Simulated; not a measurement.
# K4Pb2Cd2B, r2SCAN: a self-consistent calculation at fixed positions

Program: an electronic-structure code (development build), plane waves with its own PAW datasets. The cell is a crystal's, with a point defect. It was generated, and needn't be a real material.

## Input

Lengths are in Å, energies in eV and positions fractional. Keys for the starting density, mixing and convergence are left out.

```yaml
crystal:
  lattice:
    - [-6.364282, -0.264113, 0.08539]
    - [-0.248323, -4.435845, 6.053127]
    - [0.103473, 4.0892, 5.780937]
  atoms:
    - { symbol: K, position: [0.769425, 0.324068, 0.007108] }
    - { symbol: K, position: [0.242928, 0.013293, 0.302871] }
    - { symbol: K, position: [0.741394, 0.954391, 0.681572] }
    - { symbol: K, position: [0.267019, 0.685356, 0.963781] }
    - { symbol: Pb, position: [0.751684, 0.756348, 0.230569] }
    - { symbol: Pb, position: [0.258954, 0.239906, 0.758779] }
    - { symbol: Cd, position: [0.005429, 0.486089, 0.491794] }
    - { symbol: Cd, position: [0.493241, 0.49763, 0.481893] }
    - { symbol: B, position: [0.82192, 0.302789, 0.366959] }
kpoints:
  mp_grid: { grid: [3, 3, 3], shift: [0.5, 0.0, 0.5] }
magnetization:
  spin_polarized: false
scf:
  occupations: { method: fermi_dirac }
  lower_state_search: "off"
hamiltonian:
  pseudopotentials: { kind: paw }
  xc: r2scan
basis:
  ecutwfc: 500
```

## Result

- Free energy: -46702.1531 eV per cell, -5189.1281 eV per atom (its zero depends on the PAW datasets)
- Energy extrapolated to zero smearing: -46702.0990 eV per cell
- Valence electrons: 107
- k-points at the start of the run: 14
- Spin: not polarised

Electrons near each atom are the smooth valence density's integral over a sphere (radii in Å: K 1.40, Pb 1.40, Cd 1.40, B 1.15). The spheres may overlap, only waves up to 11 Å⁻¹ are summed, and the values aren't ionic charges.

| Atom | Electrons |
|---|---|
| K 1 | 7.88 |
| K 2 | 7.82 |
| K 3 | 7.84 |
| K 4 | 7.81 |
| Pb 5 | 12.12 |
| Pb 6 | 12.14 |
| Cd 7 | 18.96 |
| Cd 8 | 18.73 |
| B 9 | 2.28 |

Long-wave Fourier components of the smooth valence density, as its integral over the cell times exp(-iG·r), in electrons:

| h k l | d, Å | Re | Im |
|---|---|---|---|
| 0 1 0 | 7.099 | -27.7 | -2.72 |
| 0 0 1 | 6.709 | -26.6 | -3.87 |
| 1 0 0 | 6.347 | 0.62 | 1.03 |
| 0 1 1 | 5.907 | 41.9 | 6.35 |
| 1 1 0 | 4.935 | -10.5 | -3.22 |
| 1 0 -1 | 4.735 | -12.6 | 1.44 |
| 1 -1 0 | 4.551 | 9.15 | 2.82 |
| 1 0 1 | 4.495 | 11.1 | -0.98 |
| 1 1 1 | 4.372 | -3.18 | -4.15 |
| 1 -1 -1 | 4.278 | 1.35 | -2.35 |
| 0 1 -1 | 4.246 | 7.77 | 0.61 |
| 1 1 -1 | 3.670 | 20.2 | 1.27 |
| 0 2 1 | 3.657 | -41.6 | -7.12 |
| 0 2 0 | 3.550 | 13.6 | 6.14 |

This state isn't known to be the ground state.
